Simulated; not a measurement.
# MnInNi2, r2SCAN: a self-consistent calculation at fixed positions

Program: an electronic-structure code (development build), plane waves with its own PAW datasets. The cell is strained, with displaced atoms. It was generated, and needn't be a real material.

## Input

Lengths are in Å, energies in eV and positions fractional. Keys for the starting density, mixing and convergence are left out.

```yaml
crystal:
  lattice:
    - [0.041287, 3.089694, 3.091689]
    - [3.013067, 0.122827, 3.01015]
    - [3.043905, 3.038992, 0.091989]
  atoms:
    - { symbol: Mn, position: [0.480018, 0.519697, 0.507809] }
    - { symbol: In, position: [0.011427, 0.991769, 0.989233] }
    - { symbol: Ni, position: [0.258204, 0.243977, 0.254318] }
    - { symbol: Ni, position: [0.750416, 0.735368, 0.754111] }
kpoints:
  mp_grid: { grid: [5, 5, 5], shift: [0.0, 0.0, 0.5] }
magnetization:
  spin_polarized: false
scf:
  occupations: { method: gaussian, width: 0.1577 }
  lower_state_search: "off"
hamiltonian:
  pseudopotentials: { kind: paw }
  xc: r2scan
basis:
  ecutwfc: 500
```

## Result

- Free energy: -21204.5752 eV per cell, -5301.1438 eV per atom (its zero depends on the PAW datasets)
- Energy extrapolated to zero smearing: -21204.5049 eV per cell
- Valence electrons: 64
- k-points at the start of the run: 63
- Spin: not polarised

Electrons near each atom are the smooth valence density's integral over a sphere (radii in Å: Mn 1.40, In 1.40, Ni 1.38). The spheres may overlap, only waves up to 11 Å⁻¹ are summed, and the values aren't ionic charges.

| Atom | Electrons |
|---|---|
| Mn 1 | 14.51 |
| In 2 | 11.86 |
| Ni 3 | 17.81 |
| Ni 4 | 17.78 |

Long-wave Fourier components of the smooth valence density, as its integral over the cell times exp(-iG·r), in electrons:

| h k l | d, Å | Re | Im |
|---|---|---|---|
| 1 1 1 | 3.568 | -1.22 | 0.97 |
| 1 0 0 | 3.504 | -3.42 | -2.02 |
| 0 0 1 | 3.425 | -2.81 | 1.13 |
| 0 1 0 | 3.379 | -3.50 | 1.76 |
| 0 1 1 | 3.007 | -9.53 | -1.96 |
| 1 1 0 | 3.001 | -9.30 | -1.17 |
| 1 0 1 | 2.998 | -9.33 | 2.24 |
| 2 1 1 | 2.185 | 35.9 | 0.15 |
| 1 1 2 | 2.149 | 35.3 | -0.51 |
| 1 2 1 | 2.127 | 34.8 | 0.83 |
| 1 0 -1 | 2.122 | 34.8 | 0.65 |
| 1 -1 0 | 2.099 | 34.3 | -0.70 |
| 0 1 -1 | 2.063 | 34.0 | 1.31 |
| 2 1 2 | 1.851 | -4.15 | 0.05 |

This state isn't known to be the ground state.
